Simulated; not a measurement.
# RbDyCs2F6, r2SCAN: a self-consistent calculation at fixed positions

Program: an electronic-structure code (development build), plane waves with its own PAW datasets. The cell is strained, with displaced atoms. It was generated, and needn't be a real material.

## Input

Lengths are in Å, energies in eV and positions fractional. Keys for the starting density, mixing and convergence are left out.

```yaml
crystal:
  lattice:
    - [-0.105036, 4.962531, 4.906775]
    - [4.757911, 0.03631, 4.765428]
    - [4.82513, 4.888403, -0.030908]
  atoms:
    - { symbol: Rb, position: [0.50692, 0.507864, 0.499647] }
    - { symbol: Dy, position: [0.00146, 0.991459, 0.010064] }
    - { symbol: Cs, position: [0.25808, 0.235678, 0.250547] }
    - { symbol: Cs, position: [0.748345, 0.743499, 0.754866] }
    - { symbol: F, position: [0.77062, 0.221896, 0.22746] }
    - { symbol: F, position: [0.219613, 0.780086, 0.217841] }
    - { symbol: F, position: [0.223417, 0.782015, 0.773177] }
    - { symbol: F, position: [0.771146, 0.221337, 0.787935] }
    - { symbol: F, position: [0.226328, 0.227357, 0.773536] }
    - { symbol: F, position: [0.780779, 0.768906, 0.219532] }
kpoints:
  mp_grid: { grid: [3, 3, 3], shift: [0.5, 0.5, 0.0] }
magnetization:
  spin_polarized: false
scf:
  occupations: { method: cold, width: 0.0648 }
hamiltonian:
  pseudopotentials: { kind: paw }
  xc: r2scan
basis:
  ecutwfc: 500
```

## Result

- Free energy: -30138.8211 eV per cell, -3013.8821 eV per atom (its zero depends on the PAW datasets)
- Energy extrapolated to zero smearing: -30138.8067 eV per cell
- Valence electrons: 89
- k-points at the start of the run: 14
- Spin: not polarised

Electrons near each atom are the smooth valence density's integral over a sphere (radii in Å: Rb 1.40, Dy 1.40, Cs 1.40, F 0.96). The spheres may overlap, only waves up to 11 Å⁻¹ are summed, and the values aren't ionic charges.

| Atom | Electrons |
|---|---|
| Rb 1 | 7.51 |
| Dy 2 | 18.00 |
| Cs 3 | 6.66 |
| Cs 4 | 6.66 |
| F 5 | 6.73 |
| F 6 | 6.75 |
| F 7 | 6.74 |
| F 8 | 6.72 |
| F 9 | 6.72 |
| F 10 | 6.74 |

Long-wave Fourier components of the smooth valence density, as its integral over the cell times exp(-iG·r), in electrons:

| h k l | d, Å | Re | Im |
|---|---|---|---|
| 1 0 0 | 5.744 | 16.0 | 0.21 |
| 0 0 1 | 5.630 | 17.1 | -1.03 |
| 1 1 1 | 5.580 | 16.6 | 0.36 |
| 0 1 0 | 5.525 | 16.8 | 1.18 |
| 1 0 1 | 4.906 | 25.3 | -0.91 |
| 1 1 0 | 4.848 | 24.9 | 0.15 |
| 0 1 1 | 4.842 | 25.0 | -0.68 |
| 1 0 -1 | 3.488 | 15.7 | 1.32 |
| 2 1 1 | 3.488 | 15.8 | -0.97 |
| 1 -1 0 | 3.459 | 15.8 | -2.62 |
| 1 1 2 | 3.434 | 15.9 | -0.97 |
| 0 1 -1 | 3.411 | 15.5 | 1.79 |
| 1 2 1 | 3.367 | 15.0 | 0.33 |
| 2 0 1 | 2.986 | 6.46 | -0.92 |

This state isn't known to be the ground state.
